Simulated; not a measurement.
# Al2Ni4O8, PBE +U: a self-consistent calculation at fixed positions

Program: an electronic-structure code (development build), plane waves with its own PAW datasets. The cell is a known structure type with other elements put in, at an estimated volume. It was generated, and needn't be a real material.

## Input

Lengths are in Å, energies in eV and positions fractional. Keys for the starting density, mixing and convergence are left out.

```yaml
crystal:
  lattice:
    - [0.0, 3.9591835, 3.9591835]
    - [3.9591835, 0.0, 3.9591835]
    - [3.9591835, 3.9591835, 0.0]
  atoms:
    - { symbol: Al, position: [0.0, 0.0, 0.0] }
    - { symbol: Al, position: [0.25, 0.25, 0.25] }
    - { symbol: Ni, position: [0.625, 0.625, 0.625] }
    - { symbol: Ni, position: [0.125, 0.625, 0.625] }
    - { symbol: Ni, position: [0.625, 0.625, 0.125] }
    - { symbol: Ni, position: [0.625, 0.125, 0.625] }
    - { symbol: O, position: [0.376, 0.376, 0.376] }
    - { symbol: O, position: [0.378, 0.874, 0.874] }
    - { symbol: O, position: [0.376, 0.376, 0.872] }
    - { symbol: O, position: [0.874, 0.378, 0.874] }
    - { symbol: O, position: [0.872, 0.376, 0.376] }
    - { symbol: O, position: [0.874, 0.874, 0.874] }
    - { symbol: O, position: [0.376, 0.872, 0.376] }
    - { symbol: O, position: [0.874, 0.874, 0.378] }
kpoints:
  mp_grid: { grid: [4, 4, 4], shift: [0.0, 0.0, 0.0] }
magnetization:
  spin_polarized: true
scf:
  occupations: { method: fermi_dirac }
hamiltonian:
  pseudopotentials: { kind: paw }
  xc: pbe
  hubbard:
    projectors: all-electron-ortho-atomic
    sites: [{ species: Ni, l: d, u: 4.01, j: 0.62 }]
basis:
  ecutwfc: 420
```

## Result

- Free energy: -28969.9305 eV per cell, -2069.2808 eV per atom (its zero depends on the PAW datasets)
- Energy extrapolated to zero smearing: -28969.8374 eV per cell
- Valence electrons: 126
- k-points at the start of the run: 8
- Spin: collinear
- Total spin moment of the cell: about 6.0 μB

Electrons near each atom are the smooth valence density's integral over a sphere (radii in Å: Al 1.40, Ni 1.38, O 0.95). The spheres may overlap, only waves up to 11 Å⁻¹ are summed, and the values aren't ionic charges. The spin moments are the program's own, from other spheres that don't overlap.

| Atom | Electrons | Spin moment, μB |
|---|---|---|
| Al 1 | 4.90 | 0.01 |
| Al 2 | 4.90 | 0.01 |
| Ni 3 | 18.30 | 1.41 |
| Ni 4 | 18.30 | 1.41 |
| Ni 5 | 18.30 | 1.41 |
| Ni 6 | 18.30 | 1.41 |
| O 7 | 5.83 | 0.01 |
| O 8 | 5.83 | 0.01 |
| O 9 | 5.83 | 0.01 |
| O 10 | 5.83 | 0.01 |
| O 11 | 5.83 | 0.01 |
| O 12 | 5.83 | 0.01 |
| O 13 | 5.83 | 0.01 |
| O 14 | 5.83 | 0.01 |

Long-wave Fourier components of the smooth valence density, as its integral over the cell times exp(-iG·r), in electrons:

| h k l | d, Å | Re | Im |
|---|---|---|---|
| 0 1 0 | 4.572 | -20.9 | 20.9 |
| 1 0 0 | 4.572 | -20.9 | 20.9 |
| 1 1 1 | 4.572 | -20.9 | -20.9 |
| 0 0 1 | 4.572 | -20.9 | 20.9 |
| 0 1 -1 | 2.800 | 0.67 | 0.00 |
| 1 0 -1 | 2.800 | 0.67 | 0.00 |
| 1 -1 0 | 2.800 | 0.67 | 0.00 |
| 1 2 1 | 2.800 | 0.67 | 0.00 |
| 2 1 1 | 2.800 | 0.67 | 0.00 |
| 1 1 2 | 2.800 | 0.67 | 0.00 |
| 0 2 1 | 2.388 | 16.9 | 16.9 |
| 2 0 1 | 2.388 | 16.9 | 16.9 |
| 1 1 -1 | 2.388 | 16.9 | -16.9 |
| 1 2 0 | 2.388 | 16.9 | 16.9 |

This state isn't known to be the ground state.
